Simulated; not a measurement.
# Fe2Yb4S8Se, r2SCAN: a self-consistent calculation at fixed positions

Program: an electronic-structure code (development build), plane waves with its own PAW datasets. The cell is a crystal's, with a point defect. It was generated, and needn't be a real material.

## Input

Lengths are in Å, energies in eV and positions fractional. Keys for the starting density, mixing and convergence are left out.

```yaml
crystal:
  lattice:
    - [0.039161, 5.663673, 5.459806]
    - [5.647883, -0.055071, 5.554038]
    - [5.41379, 5.523813, 0.179022]
  atoms:
    - { symbol: Fe, position: [0.998401, 0.013006, 0.99782] }
    - { symbol: Fe, position: [0.243171, 0.260947, 0.253033] }
    - { symbol: Yb, position: [0.627929, 0.628636, 0.624418] }
    - { symbol: Yb, position: [0.114274, 0.644431, 0.652206] }
    - { symbol: Yb, position: [0.627814, 0.635388, 0.141103] }
    - { symbol: Yb, position: [0.646473, 0.063926, 0.645787] }
    - { symbol: S, position: [0.365254, 0.399411, 0.392767] }
    - { symbol: S, position: [0.376963, 0.859644, 0.910943] }
    - { symbol: S, position: [0.378253, 0.386269, 0.894501] }
    - { symbol: S, position: [0.901988, 0.370483, 0.903586] }
    - { symbol: S, position: [0.863875, 0.360523, 0.395684] }
    - { symbol: S, position: [0.89753, 0.887436, 0.840254] }
    - { symbol: S, position: [0.384334, 0.872405, 0.368015] }
    - { symbol: S, position: [0.869345, 0.852162, 0.405919] }
    - { symbol: Se, position: [0.195619, 0.601691, 0.198387] }
kpoints:
  mp_grid: { grid: [3, 3, 3], shift: [0.0, 0.0, 0.5] }
magnetization:
  spin_polarized: false
scf:
  occupations: { method: methfessel_paxton, width: 0.0103 }
  lower_state_search: standard
hamiltonian:
  pseudopotentials: { kind: paw }
  xc: r2scan
basis:
  ecutwfc: 500
```

## Result

- Free energy: -76932.5636 eV per cell, -5128.8376 eV per atom (its zero depends on the PAW datasets)
- Energy extrapolated to zero smearing: -76932.5636 eV per cell
- Valence electrons: 192
- k-points at the start of the run: 14
- Spin: not polarised

Electrons near each atom are the smooth valence density's integral over a sphere (radii in Å: Fe 1.40, Yb 1.40, S 1.32, Se 1.40). The spheres may overlap, only waves up to 11 Å⁻¹ are summed, and the values aren't ionic charges.

| Atom | Electrons |
|---|---|
| Fe 1 | 15.24 |
| Fe 2 | 15.54 |
| Yb 3 | 22.06 |
| Yb 4 | 22.19 |
| Yb 5 | 22.10 |
| Yb 6 | 22.17 |
| S 7 | 5.62 |
| S 8 | 5.47 |
| S 9 | 5.42 |
| S 10 | 5.36 |
| S 11 | 5.36 |
| S 12 | 5.53 |
| S 13 | 5.41 |
| S 14 | 5.52 |
| Se 15 | 15.29 |

Long-wave Fourier components of the smooth valence density, as its integral over the cell times exp(-iG·r), in electrons:

| h k l | d, Å | Re | Im |
|---|---|---|---|
| 0 1 0 | 6.514 | -21.6 | 34.3 |
| 1 1 1 | 6.433 | -6.20 | -13.2 |
| 1 0 0 | 6.362 | -5.97 | 5.39 |
| 0 0 1 | 6.154 | -8.57 | 5.29 |
| 1 0 1 | 5.618 | -13.5 | -8.21 |
| 0 1 1 | 5.503 | -4.19 | 13.1 |
| 1 1 0 | 5.412 | -1.25 | 11.7 |
| 1 -1 0 | 4.003 | 18.0 | 18.4 |
| 1 2 1 | 3.960 | 16.2 | -12.8 |
| 2 1 1 | 3.930 | 29.7 | -13.9 |
| 0 1 -1 | 3.865 | 17.5 | -19.9 |
| 1 1 2 | 3.863 | 28.9 | -15.5 |
| 1 0 -1 | 3.765 | 37.9 | -9.23 |
| 1 -1 1 | 3.404 | 29.2 | -28.0 |

This state isn't known to be the ground state.
